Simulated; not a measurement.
# NaBiCs2Cl6, a composed functional: a self-consistent calculation at fixed positions

Program: an electronic-structure code (development build), plane waves with its own PAW datasets. The cell is a known structure type with other elements put in, at an estimated volume, with no exact symmetry. It was generated, and needn't be a real material.

## Input

Lengths are in Å, energies in eV and positions fractional. Keys for the starting density, mixing and convergence are left out.

```yaml
crystal:
  lattice:
    - [-0.02840148, 5.43713581, 5.46269053]
    - [5.43514022, -0.00473769, 5.43902674]
    - [5.41887821, 5.39721002, 0.01152431]
  atoms:
    - { symbol: Na, position: [0.979878, 0.013413, 0.991197] }
    - { symbol: Bi, position: [0.486213, 0.51794, 0.498086] }
    - { symbol: Cs, position: [0.223702, 0.25434, 0.267613] }
    - { symbol: Cs, position: [0.757552, 0.744206, 0.749182] }
    - { symbol: Cl, position: [0.733651, 0.240894, 0.26845] }
    - { symbol: Cl, position: [0.266343, 0.745752, 0.243224] }
    - { symbol: Cl, position: [0.262391, 0.741247, 0.742227] }
    - { symbol: Cl, position: [0.723355, 0.261362, 0.741059] }
    - { symbol: Cl, position: [0.235836, 0.261588, 0.760274] }
    - { symbol: Cl, position: [0.750729, 0.720091, 0.301774] }
kpoints:
  mp_grid: { grid: [3, 3, 3], shift: [0.0, 0.0, 0.5] }
magnetization:
  spin_polarized: false
scf:
  occupations: { method: fermi_dirac, width: 0.0367 }
  lower_state_search: "off"
hamiltonian:
  pseudopotentials: { kind: paw }
  xc: { exchange: r2scan, correlation: pbe }
basis:
  ecutwfc: 500
```

## Result

- Free energy: -31789.2172 eV per cell, -3178.9217 eV per atom (its zero depends on the PAW datasets)
- Energy extrapolated to zero smearing: -31789.2172 eV per cell
- Valence electrons: 84
- k-points at the start of the run: 14
- Spin: not polarised

Electrons near each atom are the smooth valence density's integral over a sphere (radii in Å: Na 1.40, Bi 1.40, Cs 1.40, Cl 1.28). The spheres may overlap, only waves up to 11 Å⁻¹ are summed, and the values aren't ionic charges.

| Atom | Electrons |
|---|---|
| Na 1 | 8.22 |
| Bi 2 | 12.62 |
| Cs 3 | 6.68 |
| Cs 4 | 6.68 |
| Cl 5 | 6.25 |
| Cl 6 | 6.28 |
| Cl 7 | 6.29 |
| Cl 8 | 6.28 |
| Cl 9 | 6.25 |
| Cl 10 | 6.28 |

Long-wave Fourier components of the smooth valence density, as the integral over the cell of the density times exp(-iG·r), in electrons:

| h k l | d, Å | Re | Im |
|---|---|---|---|
| 1 0 0 | 6.311 | -5.08 | 0.01 |
| 0 1 0 | 6.275 | -6.83 | 0.48 |
| 1 1 1 | 6.268 | -4.98 | 0.72 |
| 0 0 1 | 6.250 | -7.70 | 0.68 |
| 1 1 0 | 5.445 | 18.9 | -1.00 |
| 0 1 1 | 5.441 | 18.8 | -2.37 |
| 1 0 1 | 5.419 | 18.6 | -0.43 |
| 1 -1 0 | 3.856 | 15.9 | 3.69 |
| 2 1 1 | 3.854 | 16.3 | 3.03 |
| 1 0 -1 | 3.853 | 16.5 | -0.59 |
| 1 2 1 | 3.845 | 16.3 | -1.16 |
| 0 1 -1 | 3.829 | 16.7 | -2.47 |
| 1 1 2 | 3.824 | 15.7 | -2.95 |
| 2 1 0 | 3.292 | -5.92 | 0.34 |

This state isn't known to be the ground state.
